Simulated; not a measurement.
# O7SrBi2B2, r2SCAN: a self-consistent calculation at fixed positions

Program: an electronic-structure code (development build), plane waves with its own PAW datasets. The cell is a known structure type with other elements put in, at an estimated volume. It was generated, and needn't be a real material.

## Input

Lengths are in Å, energies in eV and positions fractional. Keys for the starting density, mixing and convergence are left out.

```yaml
crystal:
  lattice:
    - [2.65962, 4.60659, 0.0]
    - [-2.65962, 4.60659, 0.0]
    - [0.0, -3.071056, 8.654379]
  atoms:
    - { symbol: O, position: [0.5, 0.4999, 0.4999] }
    - { symbol: O, position: [0.3205, 0.9572, 0.7927] }
    - { symbol: O, position: [0.515, 0.3205, 0.7927] }
    - { symbol: O, position: [0.9572, 0.515, 0.7927] }
    - { symbol: O, position: [0.485, 0.0428, 0.2073] }
    - { symbol: O, position: [0.0428, 0.6795, 0.2073] }
    - { symbol: O, position: [0.6795, 0.485, 0.2073] }
    - { symbol: Sr, position: [0.0, 0.0, 0.0] }
    - { symbol: Bi, position: [0.5704, 0.5703, 0.7111] }
    - { symbol: Bi, position: [0.4296, 0.4297, 0.2889] }
    - { symbol: B, position: [0.7353, 0.7352, 0.2058] }
    - { symbol: B, position: [0.2647, 0.2648, 0.7942] }
kpoints:
  mp_grid: { grid: [4, 4, 2], shift: [0.5, 0.5, 0.5] }
magnetization:
  spin_polarized: false
scf:
  occupations: { method: fermi_dirac }
  lower_state_search: "off"
hamiltonian:
  pseudopotentials: { kind: paw }
  xc: r2scan
basis:
  ecutwfc: 500
```

## Result

- Free energy: -32663.3216 eV per cell, -2721.9435 eV per atom (its zero depends on the PAW datasets)
- Energy extrapolated to zero smearing: -32663.3163 eV per cell
- Valence electrons: 88
- k-points at the start of the run: 16
- Spin: not polarised

Electrons near each atom are the smooth valence density's integral over a sphere (radii in Å: O 0.95, Sr 1.40, Bi 1.40, B 1.15). The spheres may overlap, only waves up to 11 Å⁻¹ are summed, and the values aren't ionic charges.

| Atom | Electrons |
|---|---|
| O 1 | 6.05 |
| O 2 | 5.92 |
| O 3 | 5.92 |
| O 4 | 5.92 |
| O 5 | 5.92 |
| O 6 | 5.92 |
| O 7 | 5.92 |
| Sr 8 | 7.90 |
| Bi 9 | 14.24 |
| Bi 10 | 14.24 |
| B 11 | 3.87 |
| B 12 | 3.87 |

Long-wave Fourier components of the smooth valence density, as its integral over the cell times exp(-iG·r), in electrons:

| h k l | d, Å | Re | Im |
|---|---|---|---|
| 0 0 1 | 8.654 | 7.00 | 0.00 |
| 0 1 0 | 4.536 | -23.7 | 0.00 |
| 1 0 0 | 4.536 | -23.7 | 0.00 |
| 1 1 -1 | 4.536 | -23.7 | 0.00 |
| 0 1 -1 | 4.341 | 14.8 | 0.00 |
| 1 0 -1 | 4.341 | 14.8 | 0.00 |
| 1 1 0 | 4.341 | 14.8 | 0.00 |
| 0 0 2 | 4.327 | -37.2 | 0.01 |
| 0 1 1 | 3.757 | 14.0 | 0.01 |
| 1 0 1 | 3.757 | 13.9 | 0.00 |
| 1 1 -2 | 3.757 | 13.9 | 0.00 |
| 0 1 -2 | 3.446 | 10.9 | 0.00 |
| 1 0 -2 | 3.446 | 10.9 | 0.01 |
| 1 1 1 | 3.446 | 10.9 | -0.01 |

This state isn't known to be the ground state.
